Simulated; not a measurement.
# Ta4S12Ag4, PBE: a self-consistent calculation at fixed positions

Program: an electronic-structure code (development build), plane waves with its own PAW datasets. The cell is a slab in vacuum. It was generated, and needn't be a real material.

## Input

Lengths are in Å, energies in eV and positions fractional. Keys for the starting density, mixing and convergence are left out.

```yaml
crystal:
  lattice:
    - [3.43349, 0.0, 0.0]
    - [-1.695849, -10.649143, 0.0]
    - [0.0, 0.0, 18.951327]
  atoms:
    - { symbol: Ta, position: [0.399631, 0.512705, 0.147499] }
    - { symbol: Ta, position: [0.67879, 0.051087, 0.441445] }
    - { symbol: Ta, position: [0.790782, 0.199217, 0.032503] }
    - { symbol: Ta, position: [0.046631, 0.762308, 0.302932] }
    - { symbol: S, position: [0.033925, 0.622928, 0.087696] }
    - { symbol: S, position: [0.197406, 0.162184, 0.3634] }
    - { symbol: S, position: [0.184126, 0.072711, 0.104389] }
    - { symbol: S, position: [0.501094, 0.64589, 0.375298] }
    - { symbol: Ag, position: [0.223006, 0.133096, 0.242192] }
    - { symbol: Ag, position: [0.512045, 0.671235, 0.516386] }
    - { symbol: Ag, position: [0.064204, 0.856265, 0.097747] }
    - { symbol: Ag, position: [0.342694, 0.397505, 0.363738] }
    - { symbol: S, position: [0.837133, 0.323037, 0.165601] }
    - { symbol: S, position: [0.144628, 0.873348, 0.429785] }
    - { symbol: S, position: [0.518651, 0.724734, 0.205559] }
    - { symbol: S, position: [0.788915, 0.287943, 0.50054] }
    - { symbol: S, position: [0.337032, 0.372108, 0.029611] }
    - { symbol: S, position: [0.632877, 0.921724, 0.301442] }
    - { symbol: S, position: [0.906416, 0.519714, 0.254612] }
    - { symbol: S, position: [0.178911, 0.063993, 0.532408] }
kpoints:
  mp_grid: { grid: [5, 2, 1], shift: [0.5, 0.5, 0.0] }
magnetization:
  spin_polarized: false
scf:
  occupations: { method: fermi_dirac }
  lower_state_search: "off"
hamiltonian:
  pseudopotentials: { kind: paw }
  xc: pbe
basis:
  ecutwfc: 420
```

## Result

- Free energy: -80921.5642 eV per cell, -4046.0782 eV per atom (its zero depends on the PAW datasets)
- Energy extrapolated to zero smearing: -80921.4220 eV per cell
- Valence electrons: 200
- k-points at the start of the run: 5
- Spin: not polarised

Electrons near each atom are the smooth valence density's integral over a sphere (radii in Å: Ta 1.40, S 1.32, Ag 1.40). The spheres may overlap, only waves up to 11 Å⁻¹ are summed, and the values aren't ionic charges.

| Atom | Electrons |
|---|---|
| Ta 1 | 11.30 |
| Ta 2 | 11.15 |
| Ta 3 | 10.96 |
| Ta 4 | 11.27 |
| S 5 | 5.61 |
| S 6 | 5.50 |
| S 7 | 5.43 |
| S 8 | 5.37 |
| Ag 9 | 17.99 |
| Ag 10 | 17.77 |
| Ag 11 | 18.04 |
| Ag 12 | 17.88 |
| S 13 | 5.25 |
| S 14 | 5.36 |
| S 15 | 5.47 |
| S 16 | 4.93 |
| S 17 | 5.36 |
| S 18 | 5.47 |
| S 19 | 5.29 |
| S 20 | 5.32 |

Long-wave Fourier components of the smooth valence density, as its integral over the cell times exp(-iG·r), in electrons:

| h k l | d, Å | Re | Im |
|---|---|---|---|
| 0 0 1 | 18.951 | -17.7 | -111 |
| 0 1 0 | 10.649 | 4.78 | 0.78 |
| 0 0 2 | 9.476 | 15.3 | -8.80 |
| 0 1 1 | 9.284 | -0.46 | -10.6 |
| 0 1 -1 | 9.284 | 1.73 | -7.41 |
| 0 1 2 | 7.079 | 14.3 | 0.49 |
| 0 1 -2 | 7.079 | -6.72 | 2.77 |
| 0 0 3 | 6.317 | -10.9 | -26.9 |
| 0 1 3 | 5.433 | -0.69 | -20.0 |
| 0 1 -3 | 5.433 | -1.87 | -15.7 |
| 0 2 0 | 5.325 | -11.7 | -14.1 |
| 0 2 1 | 5.126 | -1.63 | 15.3 |
| 0 2 -1 | 5.126 | -1.34 | 13.6 |
| 0 0 4 | 4.738 | 4.13 | -25.2 |

This state isn't known to be the ground state.
